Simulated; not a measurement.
# Bi2I6, PBE: a self-consistent calculation at fixed positions

Program: an electronic-structure code (development build), plane waves with its own PAW datasets. The cell is strained, with displaced atoms. It was generated, and needn't be a real material.

## Input

Lengths are in Å, energies in eV and positions fractional. Keys for the starting density, mixing and convergence are left out.

```yaml
crystal:
  lattice:
    - [3.736192, 6.389661, 0.053332]
    - [-3.583286, 6.30138, 0.132525]
    - [-0.123734, -4.131751, 6.872005]
  atoms:
    - { symbol: Bi, position: [0.142248, 0.138545, 0.452432] }
    - { symbol: Bi, position: [0.741056, 0.861271, 0.510876] }
    - { symbol: I, position: [0.402547, 0.106606, 0.232641] }
    - { symbol: I, position: [0.651983, 0.451562, 0.241] }
    - { symbol: I, position: [0.06337, 0.780631, 0.21317] }
    - { symbol: I, position: [0.563568, 0.961761, 0.720063] }
    - { symbol: I, position: [0.23977, 0.667345, 0.803391] }
    - { symbol: I, position: [0.9635, 0.197758, 0.695515] }
kpoints:
  mp_grid: { grid: [3, 3, 3], shift: [0.5, 0.0, 0.0] }
magnetization:
  spin_polarized: false
scf:
  occupations: { method: gaussian, width: 0.2687 }
  lower_state_search: "off"
hamiltonian:
  pseudopotentials: { kind: paw }
  xc: pbe
basis:
  ecutwfc: 420
```

## Result

- Free energy: -69868.1379 eV per cell, -8733.5172 eV per atom (its zero depends on the PAW datasets)
- Energy extrapolated to zero smearing: -69868.1379 eV per cell
- Valence electrons: 132
- k-points at the start of the run: 14
- Spin: not polarised

Electrons near each atom are the smooth valence density's integral over a sphere (radii in Å: Bi 1.40, I 1.40). The spheres may overlap, only waves up to 11 Å⁻¹ are summed, and the values aren't ionic charges.

| Atom | Electrons |
|---|---|
| Bi 1 | 12.89 |
| Bi 2 | 13.12 |
| I 3 | 15.13 |
| I 4 | 15.07 |
| I 5 | 15.14 |
| I 6 | 15.48 |
| I 7 | 15.06 |
| I 8 | 15.22 |

Long-wave Fourier components of the smooth valence density, as the integral over the cell of the density times exp(-iG·r), in electrons:

| h k l | d, Å | Re | Im |
|---|---|---|---|
| 0 0 1 | 6.931 | -22.1 | -4.46 |
| 1 0 0 | 6.115 | 1.87 | -5.23 |
| 0 1 0 | 6.060 | 27.7 | 3.37 |
| 1 1 -1 | 6.017 | 15.6 | 13.1 |
| 1 1 0 | 5.486 | -1.09 | -2.42 |
| 1 0 -1 | 5.465 | -6.75 | -17.3 |
| 0 1 -1 | 5.293 | -14.9 | 0.50 |
| 0 1 1 | 4.069 | -21.8 | 16.5 |
| 1 0 1 | 4.028 | -6.14 | -4.55 |
| 1 1 -2 | 3.964 | -15.1 | -8.86 |
| 2 1 -1 | 3.700 | -32.2 | 9.22 |
| 1 -1 0 | 3.658 | -4.68 | -3.94 |
| 1 2 -1 | 3.622 | -8.32 | 13.1 |
| 1 1 1 | 3.525 | 14.3 | 9.62 |

This state isn't known to be the ground state.
